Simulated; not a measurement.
# PtCuGa3, PBE: a self-consistent calculation at fixed positions

Program: an electronic-structure code (development build), plane waves with its own PAW datasets. The cell is a known structure type with other elements put in, then strained and with its atoms displaced. It was generated, and needn't be a real material.

## Input

Lengths are in Å, energies in eV and positions fractional. Keys for the starting density, mixing and convergence are left out.

```yaml
crystal:
  lattice:
    - [0.018907, 3.907601, -0.015283]
    - [3.843063, 0.018907, 0.039999]
    - [1.879844, 1.982794, -4.936311]
  atoms:
    - { symbol: Pt, position: [0.133824, 0.118675, 0.78417] }
    - { symbol: Cu, position: [0.522539, 0.48176, 0.976929] }
    - { symbol: Ga, position: [0.842954, 0.425023, 0.275] }
    - { symbol: Ga, position: [0.378268, 0.817265, 0.269452] }
    - { symbol: Ga, position: [0.727198, 0.734972, 0.505814] }
kpoints:
  mp_grid: { grid: [5, 5, 4], shift: [0.0, 0.5, 0.0] }
magnetization:
  spin_polarized: false
scf:
  occupations: { method: fermi_dirac, width: 0.0101 }
  lower_state_search: "off"
hamiltonian:
  pseudopotentials: { kind: paw }
  xc: pbe
basis:
  ecutwfc: 420
```

## Result

- Free energy: -30493.4936 eV per cell, -6098.6987 eV per atom (its zero depends on the PAW datasets)
- Energy extrapolated to zero smearing: -30493.4931 eV per cell
- Valence electrons: 76
- k-points at the start of the run: 51
- Spin: not polarised

Electrons near each atom are the smooth valence density's integral over a sphere (radii in Å: Pt 1.40, Cu 1.40, Ga 1.40). The spheres may overlap, only waves up to 11 Å⁻¹ are summed, and the values aren't ionic charges.

| Atom | Electrons |
|---|---|
| Pt 1 | 16.78 |
| Cu 2 | 18.84 |
| Ga 3 | 12.80 |
| Ga 4 | 12.59 |
| Ga 5 | 12.93 |

Long-wave Fourier components of the smooth valence density, as its integral over the cell times exp(-iG·r), in electrons:

| h k l | d, Å | Re | Im |
|---|---|---|---|
| 0 0 1 | 4.948 | 5.81 | -4.67 |
| 1 0 1 | 3.644 | -2.17 | -2.48 |
| 1 0 0 | 3.624 | -10.2 | 4.07 |
| 0 1 0 | 3.607 | -12.0 | 4.11 |
| 0 1 1 | 3.557 | 1.19 | -2.43 |
| 1 1 1 | 2.753 | 15.3 | 1.52 |
| 1 -1 0 | 2.726 | 16.4 | -5.08 |
| 1 0 2 | 2.530 | -15.8 | 13.9 |
| 0 1 -1 | 2.529 | -19.9 | -19.8 |
| 1 0 -1 | 2.511 | -17.7 | -13.4 |
| 0 1 2 | 2.477 | -12.7 | 5.91 |
| 0 0 2 | 2.474 | -2.89 | 11.4 |
| 1 1 0 | 2.415 | 6.84 | -26.1 |
| 1 -1 1 | 2.409 | 8.57 | 20.8 |

This state isn't known to be the ground state.
